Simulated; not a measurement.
# Al3Ce2, PBE: a self-consistent calculation at fixed positions

Program: an electronic-structure code (development build), plane waves with its own PAW datasets. The system is an isolated atom, molecule or cluster in a periodic box.

## Input

Lengths are in Å, energies in eV and positions fractional. Keys for the starting density, mixing and convergence are left out.

```yaml
crystal:
  lattice:
    - [15.798741, 0.0, 0.0]
    - [0.0, 15.798741, 0.0]
    - [0.0, 0.0, 15.798741]
  atoms:
    - { symbol: Al, position: [0.5, 0.5, 0.5] }
    - { symbol: Ce, position: [0.621001156, 0.430139947, 0.38906789] }
    - { symbol: Ce, position: [0.499987899, 0.639741066, 0.38906789] }
    - { symbol: Al, position: [0.621013258, 0.290398882, 0.5] }
    - { symbol: Al, position: [0.5, 0.360279895, 0.511695531] }
kpoints:
  mp_grid: { grid: [1, 1, 1], shift: [0.0, 0.0, 0.0] }
magnetization:
  spin_polarized: false
scf:
  occupations: { method: gaussian, width: 0.0311 }
  lower_state_search: "off"
hamiltonian:
  pseudopotentials: { kind: paw }
  xc: pbe
basis:
  ecutwfc: 420
```

## Result

- Free energy: -14751.9674 eV per cell, -2950.3935 eV per atom (its zero depends on the PAW datasets)
- Energy extrapolated to zero smearing: -14751.9437 eV per cell
- Valence electrons: 33
- k-points at the start of the run: 1
- Spin: not polarised

Electrons near each atom are the smooth valence density's integral over a sphere (radii in Å: Al 1.40, Ce 1.40). The spheres may overlap, only waves up to 11 Å⁻¹ are summed, and the values aren't ionic charges.

| Atom | Electrons |
|---|---|
| Al 1 | 2.19 |
| Ce 2 | 9.40 |
| Ce 3 | 9.29 |
| Al 4 | 2.00 |
| Al 5 | 2.25 |

Long-wave Fourier components of the smooth valence density, as its integral over the cell times exp(-iG·r), in electrons:

| h k l | d, Å | Re | Im |
|---|---|---|---|
| 0 0 1 | 15.799 | -26.2 | -14.2 |
| 0 1 0 | 15.799 | -23.1 | -1.22 |
| 1 0 0 | 15.799 | -27.6 | 9.82 |
| 0 1 1 | 11.171 | 20.8 | 12.6 |
| 0 1 -1 | 11.171 | 15.7 | -8.63 |
| 1 0 1 | 11.171 | 26.8 | 4.14 |
| 1 0 -1 | 11.171 | 17.2 | -19.4 |
| 1 1 0 | 11.171 | 24.2 | -8.16 |
| 1 -1 0 | 11.171 | 14.3 | -6.33 |
| 1 1 1 | 9.121 | -26.7 | -5.20 |
| 1 1 -1 | 9.121 | -12.0 | 15.7 |
| 1 -1 1 | 9.121 | -12.1 | -1.13 |
| 1 -1 -1 | 9.121 | -10.2 | 12.4 |
| 0 0 2 | 7.899 | 11.1 | 19.4 |

This state isn't known to be the ground state.
